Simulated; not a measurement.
# O6Pb2MgTe, PBE: a self-consistent calculation at fixed positions

Program: an electronic-structure code (development build), plane waves with its own PAW datasets. The cell is a crystal's, with a point defect. It was generated, and needn't be a real material.

## Input

Lengths are in Å, energies in eV and positions fractional. Keys for the starting density, mixing and convergence are left out.

```yaml
crystal:
  lattice:
    - [-0.070298, 4.177269, 4.076244]
    - [4.084085, 0.032322, 3.973623]
    - [4.009734, 4.000298, 0.106673]
  atoms:
    - { symbol: O, position: [0.745464, 0.281232, 0.243209] }
    - { symbol: O, position: [0.207025, 0.831145, 0.276905] }
    - { symbol: O, position: [0.218324, 0.752487, 0.731325] }
    - { symbol: O, position: [0.742092, 0.272488, 0.789202] }
    - { symbol: O, position: [0.263614, 0.275049, 0.758744] }
    - { symbol: O, position: [0.762351, 0.786723, 0.227159] }
    - { symbol: Pb, position: [0.249138, 0.216986, 0.299824] }
    - { symbol: Pb, position: [0.77914, 0.70977, 0.732312] }
    - { symbol: Mg, position: [0.518789, 0.506194, 0.477589] }
    - { symbol: Te, position: [0.000725, 0.009578, 0.018318] }
kpoints:
  mp_grid: { grid: [4, 4, 4], shift: [0.5, 0.0, 0.5] }
magnetization:
  spin_polarized: false
scf:
  occupations: { method: methfessel_paxton, width: 0.0441 }
  lower_state_search: "off"
hamiltonian:
  pseudopotentials: { kind: paw }
  xc: pbe
total_charge: 1
basis:
  ecutwfc: 420
```

## Result

- Free energy: -36127.8978 eV per cell, -3612.7898 eV per atom (its zero depends on the PAW datasets)
- Energy extrapolated to zero smearing: -36127.8973 eV per cell
- Valence electrons: 89
- k-points at the start of the run: 32
- Spin: not polarised

Electrons near each atom are the smooth valence density's integral over a sphere (radii in Å: O 0.95, Pb 1.40, Mg 1.40, Te 1.40). The spheres may overlap, only waves up to 11 Å⁻¹ are summed, and the values aren't ionic charges.

| Atom | Electrons |
|---|---|
| O 1 | 5.65 |
| O 2 | 5.68 |
| O 3 | 5.51 |
| O 4 | 5.61 |
| O 5 | 5.57 |
| O 6 | 5.73 |
| Pb 7 | 11.72 |
| Pb 8 | 11.72 |
| Mg 9 | 9.83 |
| Te 10 | 14.80 |

Long-wave Fourier components of the smooth valence density, as its integral over the cell times exp(-iG·r), in electrons:

| h k l | d, Å | Re | Im |
|---|---|---|---|
| 1 0 0 | 4.800 | 7.93 | 1.11 |
| 1 1 1 | 4.693 | 3.17 | -1.84 |
| 0 1 0 | 4.638 | 4.57 | -1.20 |
| 0 0 1 | 4.528 | 0.52 | -2.16 |
| 0 1 1 | 4.080 | 9.37 | -9.94 |
| 1 0 1 | 4.066 | 10.7 | 4.45 |
| 1 1 0 | 3.968 | 10.6 | -3.34 |
| 1 -1 0 | 2.933 | 22.4 | -9.43 |
| 2 1 1 | 2.917 | 21.4 | 2.97 |
| 1 2 1 | 2.848 | 19.1 | -0.48 |
| 1 0 -1 | 2.841 | 19.6 | 3.24 |
| 1 1 2 | 2.830 | 21.2 | -0.68 |
| 0 1 -1 | 2.769 | 19.9 | 4.95 |
| 2 0 1 | 2.508 | 0.21 | 0.02 |

This state isn't known to be the ground state.
